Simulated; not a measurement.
# OH, a composed functional: a self-consistent calculation at fixed positions

Program: an electronic-structure code (development build), plane waves with its own PAW datasets. The system is an isolated atom, molecule or cluster in a periodic box.

## Input

Lengths are in Å, energies in eV and positions fractional. Keys for the starting density, mixing and convergence are left out.

```yaml
crystal:
  lattice:
    - [11.703823, 0.0, 0.0]
    - [0.0, 11.381497, 0.0]
    - [0.0, 0.0, 11.270022]
  atoms:
    - { symbol: O, position: [0.534564026, 0.520771424, 0.508678725], spin: 1.0 }
    - { symbol: H, position: [0.465435974, 0.479228576, 0.491321275] }
kpoints:
  mp_grid: { grid: [1, 1, 1], shift: [0, 0, 0] }
magnetization:
  spin_polarized: true
scf:
  occupations: { method: fermi_dirac }
hamiltonian:
  pseudopotentials: { kind: paw }
  xc:
    exchange: pbe
    correlation: pbe
    exx: { coeff: 0.291, omega: 0.117 }
basis:
  ecutwfc: 420
```

## Result

- Free energy: -580.1922 eV per cell, -290.0961 eV per atom (its zero depends on the PAW datasets)
- Energy extrapolated to zero smearing: -580.1922 eV per cell
- Valence electrons: 7
- k-points at the start of the run: 1
- Spin: collinear
- Total spin moment of the cell: about 1.0 μB

Electrons near each atom are the smooth valence density's integral over a sphere (radii in Å: O 0.95, H 0.66). The spheres may overlap, only waves up to 11 Å⁻¹ are summed, and the values aren't ionic charges. The spin moments are the program's own, from other spheres that don't overlap.

| Atom | Electrons | Spin moment, μB |
|---|---|---|
| O 1 | 5.52 | 0.31 |
| H 2 | 1.08 | -0.01 |

Long-wave Fourier components of the smooth valence density, as its integral over the cell times exp(-iG·r), in electrons:

| h k l | d, Å | Re | Im |
|---|---|---|---|
| 1 0 0 | 11.704 | -6.67 | 1.20 |
| 0 1 0 | 11.382 | -6.76 | 0.72 |
| 0 0 1 | 11.270 | -6.78 | 0.30 |
| 1 1 0 | 8.159 | 6.25 | -1.84 |
| 1 -1 0 | 8.159 | 6.64 | -0.47 |
| 1 0 1 | 8.118 | 6.38 | -1.45 |
| 1 0 -1 | 8.118 | 6.54 | -0.88 |
| 0 1 1 | 8.008 | 6.53 | -1.00 |
| 0 1 -1 | 8.008 | 6.58 | -0.41 |
| 1 1 1 | 6.609 | -5.96 | 2.06 |
| 1 1 -1 | 6.609 | -6.16 | 1.51 |
| 1 -1 1 | 6.609 | -6.39 | 0.74 |
| 1 -1 -1 | 6.609 | -6.49 | 0.17 |
| 2 0 0 | 5.852 | 5.77 | -2.17 |

This state isn't known to be the ground state.
